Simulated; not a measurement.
# N2Ni2, HSE06: a self-consistent calculation at fixed positions

Program: an electronic-structure code (development build), plane waves with its own PAW datasets. The cell is a known structure type with other elements put in, at an estimated volume. It was generated, and needn't be a real material.

## Input

Lengths are in Å, energies in eV and positions fractional. Keys for the starting density, mixing and convergence are left out.

```yaml
crystal:
  lattice:
    - [2.92155884, 0.0, 0.0]
    - [0.0, 2.92155884, 0.0]
    - [0.0, 0.0, 5.13691356]
  atoms:
    - { symbol: "N", position: [0.0, 0.0, 0.25] }
    - { symbol: "N", position: [0.0, 0.0, 0.75] }
    - { symbol: Ni, position: [0.5, 0.0, 0.0], spin: 2.0 }
    - { symbol: Ni, position: [0.0, 0.5, 0.5], spin: 2.0 }
kpoints:
  mp_grid: { grid: [6, 6, 4], shift: [0, 0, 0] }
magnetization:
  spin_polarized: true
scf:
  occupations: { method: fermi_dirac }
hamiltonian:
  pseudopotentials: { kind: paw }
  xc: hse06
basis:
  ecutwfc: 420
```

## Result

- Free energy: -12440.4486 eV per cell, -3110.1121 eV per atom (its zero depends on the PAW datasets)
- Energy extrapolated to zero smearing: -12440.4439 eV per cell
- Valence electrons: 46
- k-points at the start of the run: 30
- Spin: collinear
- Total spin moment of the cell: about 2.0 μB

Electrons near each atom are the smooth valence density's integral over a sphere (radii in Å: N 1.02, Ni 1.38). The spheres may overlap, only waves up to 11 Å⁻¹ are summed, and the values aren't ionic charges. The spin moments are the program's own, from other spheres that don't overlap.

| Atom | Electrons | Spin moment, μB |
|---|---|---|
| N 1 | 4.87 | -0.12 |
| N 2 | 4.87 | -0.12 |
| Ni 3 | 18.08 | 1.06 |
| Ni 4 | 18.07 | 1.06 |

Long-wave Fourier components of the smooth valence density, as its integral over the cell times exp(-iG·r), in electrons:

| h k l | d, Å | Re | Im |
|---|---|---|---|
| 0 1 0 | 2.922 | 6.72 | 0.00 |
| 1 0 0 | 2.922 | 6.72 | 0.00 |
| 0 0 2 | 2.568 | 18.8 | 0.00 |
| 0 1 1 | 2.540 | 24.7 | 0.00 |
| 0 1 -1 | 2.540 | 24.6 | 0.00 |
| 1 0 1 | 2.540 | -24.6 | 0.00 |
| 1 0 -1 | 2.540 | -24.6 | 0.00 |
| 1 1 0 | 2.066 | -17.2 | 0.00 |
| 1 -1 0 | 2.066 | -17.2 | 0.00 |
| 0 1 2 | 1.929 | -3.76 | 0.00 |
| 0 1 -2 | 1.929 | -3.72 | 0.00 |
| 1 0 2 | 1.929 | -3.60 | 0.00 |
| 1 0 -2 | 1.929 | -3.87 | 0.00 |
| 1 1 1 | 1.917 | 0.15 | 0.00 |

This state isn't known to be the ground state.
